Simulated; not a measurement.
# Fe4H4O12, PBE +U: a self-consistent calculation at fixed positions

Program: an electronic-structure code (development build), plane waves with its own PAW datasets. The cell is a known structure type with other elements put in, at an estimated volume. It was generated, and needn't be a real material.

## Input

Lengths are in Å, energies in eV and positions fractional. Keys for the starting density, mixing and convergence are left out.

```yaml
crystal:
  lattice:
    - [2.22182623, 3.84831959, 0.0]
    - [6.66548067, -3.84831959, 0.0]
    - [-2.22182722, 1.28277353, 4.8009394]
  atoms:
    - { symbol: Fe, position: [0.0, 0.0, 0.0] }
    - { symbol: Fe, position: [0.5, 0.5, 0.0] }
    - { symbol: Fe, position: [0.0, 0.5, 0.5] }
    - { symbol: Fe, position: [0.5, 0.0, 0.5] }
    - { symbol: H, position: [0.0, 0.25, 0.75] }
    - { symbol: H, position: [0.5, 0.75, 0.75] }
    - { symbol: H, position: [0.0, 0.75, 0.25] }
    - { symbol: H, position: [0.5, 0.25, 0.25] }
    - { symbol: O, position: [0.1387, 0.3887, 0.75] }
    - { symbol: O, position: [0.6387, 0.8887, 0.75] }
    - { symbol: O, position: [0.1387, 0.1113, 0.75] }
    - { symbol: O, position: [0.6387, 0.6113, 0.75] }
    - { symbol: O, position: [0.2226, 0.75, 0.75] }
    - { symbol: O, position: [0.7226, 0.25, 0.75] }
    - { symbol: O, position: [0.3613, 0.1113, 0.25] }
    - { symbol: O, position: [0.8613, 0.6113, 0.25] }
    - { symbol: O, position: [0.3613, 0.3887, 0.25] }
    - { symbol: O, position: [0.8613, 0.8887, 0.25] }
    - { symbol: O, position: [0.2774, 0.75, 0.25] }
    - { symbol: O, position: [0.7774, 0.25, 0.25] }
kpoints:
  mp_grid: { grid: [4, 3, 4], shift: [0.5, 0.0, 0.5] }
magnetization:
  spin_polarized: true
scf:
  occupations: { method: cold, width: 0.071 }
hamiltonian:
  pseudopotentials: { kind: paw }
  xc: pbe
  hubbard:
    projectors: all-electron-ortho-atomic
    sites: [{ species: Fe, l: d, u_eff: 5.54 }]
basis:
  ecutwfc: 420
```

## Result

- Free energy: -24760.2049 eV per cell, -1238.0102 eV per atom (its zero depends on the PAW datasets)
- Energy extrapolated to zero smearing: -24760.2041 eV per cell
- Valence electrons: 140
- k-points at the start of the run: 24 (the crystal's symmetry wasn't imposed)
- Spin: collinear
- Total spin moment of the cell: about 12.0 μB

Electrons near each atom are the smooth valence density's integral over a sphere (radii in Å: Fe 1.40, H 0.66, O 0.95). The spheres may overlap, only waves up to 11 Å⁻¹ are summed, and the values aren't ionic charges. The spin moments are the program's own, from other spheres that don't overlap.

| Atom | Electrons | Spin moment, μB |
|---|---|---|
| Fe 1 | 15.68 | 3.78 |
| Fe 2 | 15.68 | 3.78 |
| Fe 3 | 15.68 | 3.78 |
| Fe 4 | 15.68 | 3.78 |
| H 5 | 0.91 | 0.00 |
| H 6 | 0.91 | 0.00 |
| H 7 | 0.91 | 0.00 |
| H 8 | 0.91 | 0.00 |
| O 9 | 5.62 | -0.22 |
| O 10 | 5.62 | -0.22 |
| O 11 | 5.62 | -0.22 |
| O 12 | 5.62 | -0.22 |
| O 13 | 5.62 | -0.21 |
| O 14 | 5.62 | -0.21 |
| O 15 | 5.62 | -0.22 |
| O 16 | 5.62 | -0.22 |
| O 17 | 5.62 | -0.22 |
| O 18 | 5.62 | -0.22 |
| O 19 | 5.62 | -0.21 |
| O 20 | 5.62 | -0.21 |

Long-wave Fourier components of the smooth valence density, as its integral over the cell times exp(-iG·r), in electrons:

| h k l | d, Å | Re | Im |
|---|---|---|---|
| 1 -1 1 | 3.394 | 32.5 | 0.00 |
| 0 2 0 | 3.394 | 32.4 | 0.00 |
| 1 1 -1 | 3.394 | 32.5 | 0.00 |
| 1 -1 -1 | 2.629 | 53.1 | 0.00 |
| 0 2 -2 | 2.629 | 53.1 | 0.00 |
| 1 1 1 | 2.629 | 53.1 | 0.00 |
| 0 0 2 | 2.401 | -6.92 | 0.00 |
| 1 -3 1 | 2.222 | 20.3 | 0.00 |
| 2 0 0 | 2.222 | 20.3 | 0.00 |
| 1 3 -1 | 2.222 | 20.3 | 0.00 |
| 1 -3 2 | 2.016 | -28.1 | 0.00 |
| 1 -3 0 | 2.016 | 28.1 | 0.00 |
| 2 0 1 | 2.016 | 28.1 | 0.00 |
| 2 0 -1 | 2.016 | -28.1 | 0.00 |

This state isn't known to be the ground state.
